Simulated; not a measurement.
# OSnCa3, a composed functional: a self-consistent calculation at fixed positions

Program: an electronic-structure code (development build), plane waves with its own PAW datasets. The cell is a known structure type with other elements put in, then strained and with its atoms displaced. It was generated, and needn't be a real material.

## Input

Lengths are in Å, energies in eV and positions fractional. Keys for the starting density, mixing and convergence are left out.

```yaml
crystal:
  lattice:
    - [4.796898, 0.029242, -0.027504]
    - [0.029242, 4.819583, -0.043908]
    - [-0.027504, -0.043908, 4.795307]
  atoms:
    - { symbol: O, position: [0.547492, 0.409579, 0.496439] }
    - { symbol: Sn, position: [0.002751, 0.030497, 0.012249] }
    - { symbol: Ca, position: [0.017349, 0.477699, 0.47347] }
    - { symbol: Ca, position: [0.463664, 0.975097, 0.50276] }
    - { symbol: Ca, position: [0.501015, 0.55569, 0.985281] }
kpoints:
  mp_grid: { grid: [4, 4, 4], shift: [0.0, 0.0, 0.5] }
magnetization:
  spin_polarized: false
scf:
  occupations: { method: fermi_dirac }
  lower_state_search: "off"
hamiltonian:
  pseudopotentials: { kind: paw }
  xc:
    exchange: { pbe: { weight: 1.0, kappa: 0.724, mu: 0.1603 } }
    correlation: pbe
basis:
  ecutwfc: 420
```

## Result

- Free energy: -11940.4072 eV per cell, -2388.0814 eV per atom (its zero depends on the PAW datasets)
- Energy extrapolated to zero smearing: -11940.4024 eV per cell
- Valence electrons: 50
- k-points at the start of the run: 32
- Spin: not polarised

Electrons near each atom are the smooth valence density's integral over a sphere (radii in Å: O 0.95, Sn 1.40, Ca 1.40). The spheres may overlap, only waves up to 11 Å⁻¹ are summed, and the values aren't ionic charges.

| Atom | Electrons |
|---|---|
| O 1 | 5.62 |
| Sn 2 | 12.36 |
| Ca 3 | 8.56 |
| Ca 4 | 8.63 |
| Ca 5 | 8.50 |

Long-wave Fourier components of the smooth valence density, as its integral over the cell times exp(-iG·r), in electrons:

| h k l | d, Å | Re | Im |
|---|---|---|---|
| 0 1 0 | 4.819 | -0.68 | -2.38 |
| 1 0 0 | 4.796 | -1.41 | -1.08 |
| 0 0 1 | 4.795 | -1.79 | -1.41 |
| 0 1 -1 | 3.430 | 7.73 | 2.97 |
| 1 1 0 | 3.420 | 7.46 | -5.23 |
| 1 0 -1 | 3.410 | 7.60 | 2.78 |
| 1 -1 0 | 3.379 | 5.67 | 0.92 |
| 1 0 1 | 3.372 | 7.37 | -1.80 |
| 0 1 1 | 3.368 | 6.51 | 2.89 |
| 1 1 -1 | 2.812 | 18.3 | -3.03 |
| 1 -1 1 | 2.768 | 19.8 | 6.03 |
| 1 1 1 | 2.757 | 18.0 | -1.82 |
| 1 -1 -1 | 2.756 | 19.5 | 4.87 |
| 0 2 0 | 2.409 | 19.8 | 0.82 |

This state isn't known to be the ground state.
